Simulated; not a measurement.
# Ru4Sb4Se4, a composed functional: a self-consistent calculation at fixed positions

Program: an electronic-structure code (development build), plane waves with its own PAW datasets. The cell is a known structure type with other elements put in, at an estimated volume. It was generated, and needn't be a real material.

## Input

Lengths are in Å, energies in eV and positions fractional. Keys for the starting density, mixing and convergence are left out.

```yaml
crystal:
  lattice:
    - [6.2295746, 0.0, 0.0]
    - [0.0, 6.2295746, 0.0]
    - [0.0, 0.0, 6.2295746]
  atoms:
    - { symbol: Ru, position: [0.9933, 0.2612, 0.0022] }
    - { symbol: Ru, position: [0.0067, 0.7388, 0.5022] }
    - { symbol: Ru, position: [0.5067, 0.2612, 0.5022] }
    - { symbol: Ru, position: [0.4933, 0.7388, 0.0022] }
    - { symbol: Sb, position: [0.3776, 0.6276, 0.3776] }
    - { symbol: Sb, position: [0.6224, 0.3724, 0.8776] }
    - { symbol: Sb, position: [0.1224, 0.6276, 0.8776] }
    - { symbol: Sb, position: [0.8776, 0.3724, 0.3776] }
    - { symbol: Se, position: [0.6224, 0.8724, 0.6224] }
    - { symbol: Se, position: [0.3776, 0.1276, 0.1224] }
    - { symbol: Se, position: [0.8776, 0.8724, 0.1224] }
    - { symbol: Se, position: [0.1224, 0.1276, 0.6224] }
kpoints:
  mp_grid: { grid: [3, 3, 3], shift: [0.0, 0.0, 0.0] }
magnetization:
  spin_polarized: false
scf:
  occupations: { method: gaussian, width: 0.0272 }
  lower_state_search: "off"
hamiltonian:
  pseudopotentials: { kind: paw }
  xc:
    exchange: { pbe: { weight: 1.0, kappa: 0.486, mu: 0.1154 } }
    correlation: lyp
basis:
  ecutwfc: 420
```

## Result

- Free energy: -70365.4677 eV per cell, -5863.7890 eV per atom (its zero depends on the PAW datasets)
- Energy extrapolated to zero smearing: -70365.4626 eV per cell
- Valence electrons: 188
- k-points at the start of the run: 8
- Spin: not polarised

Electrons near each atom are the smooth valence density's integral over a sphere (radii in Å: Ru 1.40, Sb 1.40, Se 1.40). The spheres may overlap, only waves up to 11 Å⁻¹ are summed, and the values aren't ionic charges.

| Atom | Electrons |
|---|---|
| Ru 1 | 15.32 |
| Ru 2 | 15.32 |
| Ru 3 | 15.32 |
| Ru 4 | 15.32 |
| Sb 5 | 13.35 |
| Sb 6 | 13.35 |
| Sb 7 | 13.35 |
| Sb 8 | 13.35 |
| Se 9 | 15.06 |
| Se 10 | 15.06 |
| Se 11 | 15.06 |
| Se 12 | 15.06 |

Long-wave Fourier components of the smooth valence density, as its integral over the cell times exp(-iG·r), in electrons:

| h k l | d, Å | Re | Im |
|---|---|---|---|
| 0 1 0 | 6.230 | 0.06 | 0.00 |
| 1 1 0 | 4.405 | -1.29 | 0.00 |
| 1 -1 0 | 4.405 | 1.29 | 0.00 |
| 1 1 1 | 3.597 | 2.09 | -11.7 |
| 1 1 -1 | 3.597 | -2.09 | -11.7 |
| 1 -1 1 | 3.597 | -2.09 | 11.7 |
| 1 -1 -1 | 3.597 | 2.09 | 11.7 |
| 0 0 2 | 3.115 | 42.7 | -9.10 |
| 0 2 0 | 3.115 | -42.3 | 0.00 |
| 2 0 0 | 3.115 | 42.5 | 0.00 |
| 0 1 2 | 2.786 | -2.56 | -51.7 |
| 0 1 -2 | 2.786 | -2.56 | 51.7 |
| 1 2 0 | 2.786 | -52.1 | 0.00 |
| 1 -2 0 | 2.786 | 52.1 | 0.00 |

This state isn't known to be the ground state.
